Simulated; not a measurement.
# Cs2FeF6Sr, a composed functional: a self-consistent calculation at fixed positions

Program: an electronic-structure code (development build), plane waves with its own PAW datasets. The cell is a known structure type with other elements put in, at an estimated volume. It was generated, and needn't be a real material.

## Input

Lengths are in Å, energies in eV and positions fractional. Keys for the starting density, mixing and convergence are left out.

```yaml
crystal:
  lattice:
    - [0.0, 4.501611, 4.501611]
    - [4.501611, 0.0, 4.501611]
    - [4.501611, 4.501611, 0.0]
  atoms:
    - { symbol: Cs, position: [0.25, 0.25, 0.25] }
    - { symbol: Cs, position: [0.75, 0.75, 0.75] }
    - { symbol: Fe, position: [0.0, 0.0, 0.0] }
    - { symbol: F, position: [0.7769, 0.2231, 0.2231] }
    - { symbol: F, position: [0.2231, 0.7769, 0.2231] }
    - { symbol: F, position: [0.2231, 0.7769, 0.7769] }
    - { symbol: F, position: [0.7769, 0.2231, 0.7769] }
    - { symbol: F, position: [0.2231, 0.2231, 0.7769] }
    - { symbol: F, position: [0.7769, 0.7769, 0.2231] }
    - { symbol: Sr, position: [0.5, 0.5, 0.5] }
kpoints:
  mp_grid: { grid: [4, 4, 4], shift: [0.0, 0.0, 0.0] }
magnetization:
  spin_polarized: false
scf:
  occupations: { method: fermi_dirac }
  lower_state_search: "off"
hamiltonian:
  pseudopotentials: { kind: paw }
  xc: { exchange: { rpw86: 0.83, rpbe: 0.17 }, correlation: lda }
basis:
  ecutwfc: 420
```

## Result

- Free energy: -24666.9923 eV per cell, -2466.6992 eV per atom (its zero depends on the PAW datasets)
- Energy extrapolated to zero smearing: -24666.9906 eV per cell
- Valence electrons: 86
- k-points at the start of the run: 8
- Spin: not polarised

Electrons near each atom are the smooth valence density's integral over a sphere (radii in Å: Cs 1.40, Fe 1.40, F 0.96, Sr 1.40). The spheres may overlap, only waves up to 11 Å⁻¹ are summed, and the values aren't ionic charges.

| Atom | Electrons |
|---|---|
| Cs 1 | 6.70 |
| Cs 2 | 6.70 |
| Fe 3 | 15.86 |
| F 4 | 6.72 |
| F 5 | 6.72 |
| F 6 | 6.72 |
| F 7 | 6.72 |
| F 8 | 6.72 |
| F 9 | 6.72 |
| Sr 10 | 8.04 |

Long-wave Fourier components of the smooth valence density, as its integral over the cell times exp(-iG·r), in electrons:

| h k l | d, Å | Re | Im |
|---|---|---|---|
| 0 0 1 | 5.198 | 13.4 | 0.00 |
| 0 1 0 | 5.198 | 13.4 | 0.00 |
| 1 0 0 | 5.198 | 13.4 | 0.00 |
| 1 1 1 | 5.198 | 13.4 | 0.00 |
| 0 1 1 | 4.502 | 23.0 | 0.00 |
| 1 0 1 | 4.502 | 23.0 | 0.00 |
| 1 1 0 | 4.502 | 23.0 | 0.00 |
| 0 1 -1 | 3.183 | 13.2 | 0.00 |
| 1 0 -1 | 3.183 | 13.2 | 0.00 |
| 1 1 2 | 3.183 | 13.2 | 0.00 |
| 1 -1 0 | 3.183 | 13.2 | 0.00 |
| 1 2 1 | 3.183 | 13.2 | 0.00 |
| 2 1 1 | 3.183 | 13.2 | 0.00 |
| 0 1 2 | 2.715 | 5.03 | 0.00 |

This state isn't known to be the ground state.
